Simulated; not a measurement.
# Cr4Li4, PBE: a self-consistent calculation at fixed positions

Program: an electronic-structure code (development build), plane waves with its own PAW datasets. The cell is a known structure type with other elements put in, at an estimated volume. It was generated, and needn't be a real material.

## Input

Lengths are in Å, energies in eV and positions fractional. Keys for the starting density, mixing and convergence are left out.

```yaml
crystal:
  lattice:
    - [3.00745468, 3.00745468, 6.01490936]
    - [-3.00745468, 3.00745468, 0.0]
    - [3.00745468, 3.00745468, 0.0]
  atoms:
    - { symbol: Cr, position: [0.0, 0.5, 0.5], spin: 3.0 }
    - { symbol: Cr, position: [0.5, 0.0, 0.5], spin: -3.0 }
    - { symbol: Cr, position: [0.25, 0.5, 0.75], spin: 3.0 }
    - { symbol: Cr, position: [0.75, 0.0, 0.75], spin: -3.0 }
    - { symbol: Li, position: [0.0, 0.0, 0.0] }
    - { symbol: Li, position: [0.5, 0.5, 0.0] }
    - { symbol: Li, position: [0.25, 0.0, 0.25] }
    - { symbol: Li, position: [0.75, 0.5, 0.25] }
kpoints:
  mp_grid: { grid: [3, 4, 5], shift: [0.0, 0.5, 0.5] }
magnetization:
  spin_polarized: true
scf:
  occupations: { method: fermi_dirac }
hamiltonian:
  pseudopotentials: { kind: paw }
  xc: pbe
basis:
  ecutwfc: 420
```

## Result

- Free energy: -14325.7172 eV per cell, -1790.7147 eV per atom (its zero depends on the PAW datasets)
- Energy extrapolated to zero smearing: -14325.6607 eV per cell
- Valence electrons: 68
- k-points at the start of the run: 30 (the crystal's symmetry wasn't imposed)
- Spin: collinear
- Total spin moment of the cell: about 0.0 μB

Electrons near each atom are the smooth valence density's integral over a sphere (radii in Å: Cr 1.40, Li 1.40). The spheres may overlap, only waves up to 11 Å⁻¹ are summed, and the values aren't ionic charges. The spin moments are the program's own, from other spheres that don't overlap.

| Atom | Electrons | Spin moment, μB |
|---|---|---|
| Cr 1 | 13.26 | -2.96 |
| Cr 2 | 13.26 | -2.96 |
| Cr 3 | 13.26 | 2.96 |
| Cr 4 | 13.26 | 2.96 |
| Li 5 | 3.08 | 0.05 |
| Li 6 | 3.08 | 0.05 |
| Li 7 | 3.08 | -0.05 |
| Li 8 | 3.08 | -0.05 |

Long-wave Fourier components of the smooth valence density, as its integral over the cell times exp(-iG·r), in electrons:

| h k l | d, Å | Re | Im |
|---|---|---|---|
| 0 0 1 | 3.473 | -16.4 | 16.4 |
| 1 1 0 | 3.473 | -16.4 | 16.4 |
| 1 -1 0 | 3.473 | -16.4 | 16.4 |
| 2 0 1 | 3.473 | -16.4 | -16.4 |
| 0 2 0 | 2.127 | 34.4 | 0.00 |
| 1 1 -1 | 2.127 | 34.4 | 0.00 |
| 1 -1 -1 | 2.127 | 34.4 | 0.00 |
| 2 0 2 | 2.127 | 34.4 | 0.00 |
| 3 1 1 | 2.127 | 34.4 | 0.00 |
| 3 -1 1 | 2.127 | 34.4 | 0.00 |
| 0 2 1 | 1.814 | -9.02 | 9.02 |
| 0 2 -1 | 1.814 | -9.02 | -9.02 |
| 1 1 2 | 1.814 | -9.03 | -9.03 |
| 1 -1 2 | 1.814 | -9.03 | -9.03 |

This state isn't known to be the ground state.
